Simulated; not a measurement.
# Hf4I8, PBE: a self-consistent calculation at fixed positions

Program: an electronic-structure code (development build), plane waves with its own PAW datasets. The cell is a known structure type with other elements put in, then strained and with its atoms displaced. It was generated, and needn't be a real material.

## Input

Lengths are in Å, energies in eV and positions fractional. Keys for the starting density, mixing and convergence are left out.

```yaml
crystal:
  lattice:
    - [11.531695, 0.074973, 0.068901]
    - [0.029872, 4.611365, -0.023168]
    - [0.047012, -0.039675, 7.857368]
  atoms:
    - { symbol: Hf, position: [0.312097, 0.689704, 0.628409] }
    - { symbol: Hf, position: [0.186591, 0.166537, 0.160215] }
    - { symbol: Hf, position: [0.802099, 0.856248, 0.813581] }
    - { symbol: Hf, position: [0.642675, 0.190453, 0.386198] }
    - { symbol: I, position: [0.403142, 0.188884, 0.424402] }
    - { symbol: I, position: [0.122959, 0.664449, 0.829827] }
    - { symbol: I, position: [0.925166, 0.248252, 0.108008] }
    - { symbol: I, position: [0.594601, 0.706352, 0.649326] }
    - { symbol: I, position: [0.369825, 0.259838, 0.894899] }
    - { symbol: I, position: [0.123063, 0.779793, 0.363665] }
    - { symbol: I, position: [0.874884, 0.315907, 0.63683] }
    - { symbol: I, position: [0.608103, 0.752273, 0.123371] }
kpoints:
  mp_grid: { grid: [2, 4, 3], shift: [0.0, 0.5, 0.5] }
magnetization:
  spin_polarized: false
scf:
  occupations: { method: fermi_dirac }
  lower_state_search: "off"
hamiltonian:
  pseudopotentials: { kind: paw }
  xc: pbe
basis:
  ecutwfc: 420
```

## Result

- Free energy: -122987.6482 eV per cell, -10248.9707 eV per atom (its zero depends on the PAW datasets)
- Energy extrapolated to zero smearing: -122987.4044 eV per cell
- Valence electrons: 240
- k-points at the start of the run: 12
- Spin: not polarised

Electrons near each atom are the smooth valence density's integral over a sphere (radii in Å: Hf 1.40, I 1.40). The spheres may overlap, only waves up to 11 Å⁻¹ are summed, and the values aren't ionic charges.

| Atom | Electrons |
|---|---|
| Hf 1 | 23.88 |
| Hf 2 | 23.90 |
| Hf 3 | 23.85 |
| Hf 4 | 23.79 |
| I 5 | 15.17 |
| I 6 | 15.15 |
| I 7 | 15.06 |
| I 8 | 15.13 |
| I 9 | 15.12 |
| I 10 | 15.22 |
| I 11 | 15.16 |
| I 12 | 15.07 |

Long-wave Fourier components of the smooth valence density, as its integral over the cell times exp(-iG·r), in electrons:

| h k l | d, Å | Re | Im |
|---|---|---|---|
| 1 0 0 | 11.530 | -8.70 | -8.67 |
| 0 0 1 | 7.857 | -13.0 | 11.4 |
| 1 0 1 | 6.529 | 17.5 | 0.01 |
| 1 0 -1 | 6.457 | 39.2 | -1.66 |
| 2 0 0 | 5.765 | -33.5 | -11.0 |
| 2 0 1 | 4.675 | -52.9 | -14.9 |
| 2 0 -1 | 4.622 | 52.5 | 18.1 |
| 0 1 0 | 4.611 | 15.1 | -2.24 |
| 1 1 0 | 4.301 | -0.39 | 9.49 |
| 1 -1 0 | 4.262 | -1.26 | 12.5 |
| 0 1 -1 | 3.994 | 59.0 | 19.0 |
| 0 1 1 | 3.959 | -46.8 | -28.5 |
| 0 0 2 | 3.928 | -21.6 | -7.80 |
| 3 0 0 | 3.843 | -1.68 | 18.8 |

This state isn't known to be the ground state.
